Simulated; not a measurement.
# BaN2Mn2, r2SCAN: a self-consistent calculation at fixed positions

Program: an electronic-structure code (development build), plane waves with its own PAW datasets. The cell is a known structure type with other elements put in, at an estimated volume. It was generated, and needn't be a real material.

## Input

Lengths are in Å, energies in eV and positions fractional. Keys for the starting density, mixing and convergence are left out.

```yaml
crystal:
  lattice:
    - [0.0, 3.82124, 0.0]
    - [3.82124, 0.0, 0.0]
    - [1.91062, 1.91062, -6.181474]
  atoms:
    - { symbol: Ba, position: [0.0, 0.0, 0.0] }
    - { symbol: "N", position: [0.357, 0.357, 0.286] }
    - { symbol: "N", position: [0.643, 0.643, 0.714] }
    - { symbol: Mn, position: [0.75, 0.25, 0.5] }
    - { symbol: Mn, position: [0.25, 0.75, 0.5] }
kpoints:
  mp_grid: { grid: [5, 5, 3], shift: [0.0, 0.0, 0.5] }
magnetization:
  spin_polarized: false
scf:
  occupations: { method: gaussian, width: 0.2456 }
  lower_state_search: "off"
hamiltonian:
  pseudopotentials: { kind: paw }
  xc: r2scan
basis:
  ecutwfc: 500
```

## Result

- Free energy: -14539.0901 eV per cell, -2907.8180 eV per atom (its zero depends on the PAW datasets)
- Energy extrapolated to zero smearing: -14539.0100 eV per cell
- Valence electrons: 50
- k-points at the start of the run: 24
- Spin: not polarised

Electrons near each atom are the smooth valence density's integral over a sphere (radii in Å: Ba 1.40, N 1.02, Mn 1.40). The spheres may overlap, only waves up to 11 Å⁻¹ are summed, and the values aren't ionic charges.

| Atom | Electrons |
|---|---|
| Ba 1 | 7.32 |
| N 2 | 4.53 |
| N 3 | 4.53 |
| Mn 4 | 14.25 |
| Mn 5 | 14.25 |

Long-wave Fourier components of the smooth valence density, as its integral over the cell times exp(-iG·r), in electrons:

| h k l | d, Å | Re | Im |
|---|---|---|---|
| 0 0 1 | 6.181 | -21.8 | 0.00 |
| 0 1 0 | 3.651 | -0.30 | 0.00 |
| 0 1 1 | 3.651 | -0.30 | 0.00 |
| 1 0 0 | 3.651 | -0.30 | 0.00 |
| 1 0 1 | 3.651 | -0.30 | 0.00 |
| 0 0 2 | 3.091 | 18.3 | 0.00 |
| 0 1 2 | 2.802 | 8.62 | 0.00 |
| 0 1 -1 | 2.802 | 8.62 | 0.00 |
| 1 0 2 | 2.802 | 8.62 | 0.00 |
| 1 0 -1 | 2.802 | 8.62 | 0.00 |
| 1 1 1 | 2.702 | -10.4 | 0.00 |
| 1 -1 0 | 2.702 | -10.4 | 0.00 |
| 1 1 0 | 2.476 | 19.2 | 0.00 |
| 1 1 2 | 2.476 | 19.2 | 0.00 |

This state isn't known to be the ground state.
